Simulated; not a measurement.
# Sc2Cd6, PBE: a self-consistent calculation at fixed positions

Program: an electronic-structure code (development build), plane waves with its own PAW datasets. The cell is strained, with displaced atoms. It was generated, and needn't be a real material.

## Input

Lengths are in Å, energies in eV and positions fractional. Keys for the starting density, mixing and convergence are left out.

```yaml
crystal:
  lattice:
    - [3.125488, 5.433781, 0.007254]
    - [-3.072245, 5.403041, -0.03253]
    - [0.030501, -0.011188, 4.761023]
  atoms:
    - { symbol: Sc, position: [0.343169, 0.325011, 0.256377] }
    - { symbol: Sc, position: [0.669538, 0.667601, 0.752449] }
    - { symbol: Cd, position: [0.825435, 0.841508, 0.240103] }
    - { symbol: Cd, position: [0.189268, 0.652933, 0.753467] }
    - { symbol: Cd, position: [0.342581, 0.822431, 0.263523] }
    - { symbol: Cd, position: [0.17907, 0.173436, 0.740189] }
    - { symbol: Cd, position: [0.827669, 0.322399, 0.231998] }
    - { symbol: Cd, position: [0.665183, 0.172161, 0.746604] }
kpoints:
  mp_grid: { grid: [4, 4, 4], shift: [0.0, 0.5, 0.5] }
magnetization:
  spin_polarized: false
scf:
  occupations: { method: fermi_dirac }
  lower_state_search: "off"
hamiltonian:
  pseudopotentials: { kind: paw }
  xc: pbe
basis:
  ecutwfc: 420
```

## Result

- Free energy: -53799.8079 eV per cell, -6724.9760 eV per atom (its zero depends on the PAW datasets)
- Energy extrapolated to zero smearing: -53799.7296 eV per cell
- Valence electrons: 142
- k-points at the start of the run: 32
- Spin: not polarised

Electrons near each atom are the smooth valence density's integral over a sphere (radii in Å: Sc 1.40, Cd 1.40). The spheres may overlap, only waves up to 11 Å⁻¹ are summed, and the values aren't ionic charges.

| Atom | Electrons |
|---|---|
| Sc 1 | 9.56 |
| Sc 2 | 9.52 |
| Cd 3 | 18.87 |
| Cd 4 | 18.88 |
| Cd 5 | 18.88 |
| Cd 6 | 18.87 |
| Cd 7 | 18.87 |
| Cd 8 | 18.90 |

Long-wave Fourier components of the smooth valence density, as its integral over the cell times exp(-iG·r), in electrons:

| h k l | d, Å | Re | Im |
|---|---|---|---|
| 1 1 0 | 5.418 | 9.51 | 1.68 |
| 1 0 0 | 5.403 | 2.38 | -0.18 |
| 0 1 0 | 5.357 | 7.23 | -2.12 |
| 0 0 1 | 4.761 | 0.27 | 0.16 |
| 1 0 1 | 3.588 | 18.0 | 3.30 |
| 1 1 -1 | 3.585 | 13.3 | 2.97 |
| 0 1 -1 | 3.583 | -15.5 | 2.92 |
| 1 1 1 | 3.568 | -12.3 | -1.14 |
| 1 0 -1 | 3.556 | -14.2 | 4.66 |
| 0 1 1 | 3.535 | 12.5 | -3.19 |
| 2 1 0 | 3.134 | -14.9 | 1.42 |
| 1 2 0 | 3.107 | -14.3 | 0.52 |
| 1 -1 0 | 3.099 | -14.3 | 4.79 |
| 2 2 0 | 2.709 | -35.8 | 1.12 |

This state isn't known to be the ground state.
